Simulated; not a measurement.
# O2La2Te, r2SCAN: a self-consistent calculation at fixed positions

Program: an electronic-structure code (development build), plane waves with its own PAW datasets. The cell is a known structure type with other elements put in, then strained and with its atoms displaced. It was generated, and needn't be a real material.

## Input

Lengths are in Å, energies in eV and positions fractional. Keys for the starting density, mixing and convergence are left out.

```yaml
crystal:
  lattice:
    - [0.017074, 4.011348, 0.088435]
    - [4.111966, 0.017074, -0.06761]
    - [2.171517, 1.874258, -6.399458]
  atoms:
    - { symbol: O, position: [0.250077, 0.76791, 0.499596] }
    - { symbol: O, position: [0.764742, 0.248844, 0.498256] }
    - { symbol: La, position: [0.350176, 0.325848, 0.33192] }
    - { symbol: La, position: [0.66122, 0.645851, 0.696499] }
    - { symbol: Te, position: [0.972879, 0.001249, 0.996437] }
kpoints:
  mp_grid: { grid: [5, 5, 3], shift: [0.5, 0.5, 0.0] }
magnetization:
  spin_polarized: false
scf:
  occupations: { method: fermi_dirac }
  lower_state_search: "off"
hamiltonian:
  pseudopotentials: { kind: paw }
  xc: r2scan
basis:
  ecutwfc: 500
```

## Result

- Free energy: -20672.2596 eV per cell, -4134.4519 eV per atom (its zero depends on the PAW datasets)
- Energy extrapolated to zero smearing: -20672.2596 eV per cell
- Valence electrons: 50
- k-points at the start of the run: 38
- Spin: not polarised

Electrons near each atom are the smooth valence density's integral over a sphere (radii in Å: O 0.95, La 1.40, Te 1.40). The spheres may overlap, only waves up to 11 Å⁻¹ are summed, and the values aren't ionic charges.

| Atom | Electrons |
|---|---|
| O 1 | 5.78 |
| O 2 | 5.78 |
| La 3 | 8.39 |
| La 4 | 8.25 |
| Te 5 | 14.26 |

Long-wave Fourier components of the smooth valence density, as the integral over the cell of the density times exp(-iG·r), in electrons:

| h k l | d, Å | Re | Im |
|---|---|---|---|
| 0 0 1 | 6.403 | -4.35 | 0.84 |
| 0 1 1 | 3.952 | 4.57 | 0.23 |
| 0 1 0 | 3.876 | 6.02 | -0.70 |
| 1 0 0 | 3.874 | 5.42 | 2.15 |
| 1 0 1 | 3.778 | 4.89 | 2.95 |
| 0 0 2 | 3.201 | 13.7 | 1.67 |
| 0 1 2 | 3.011 | 18.2 | -0.39 |
| 1 0 -1 | 2.988 | 16.8 | 1.83 |
| 0 1 -1 | 2.912 | 16.2 | 1.08 |
| 1 1 1 | 2.883 | 7.51 | 2.22 |
| 1 0 2 | 2.860 | 16.4 | 0.37 |
| 1 -1 0 | 2.856 | 7.32 | 0.62 |
| 1 -1 -1 | 2.663 | 14.1 | 1.40 |
| 1 1 0 | 2.637 | 13.9 | 0.39 |

This state isn't known to be the ground state.
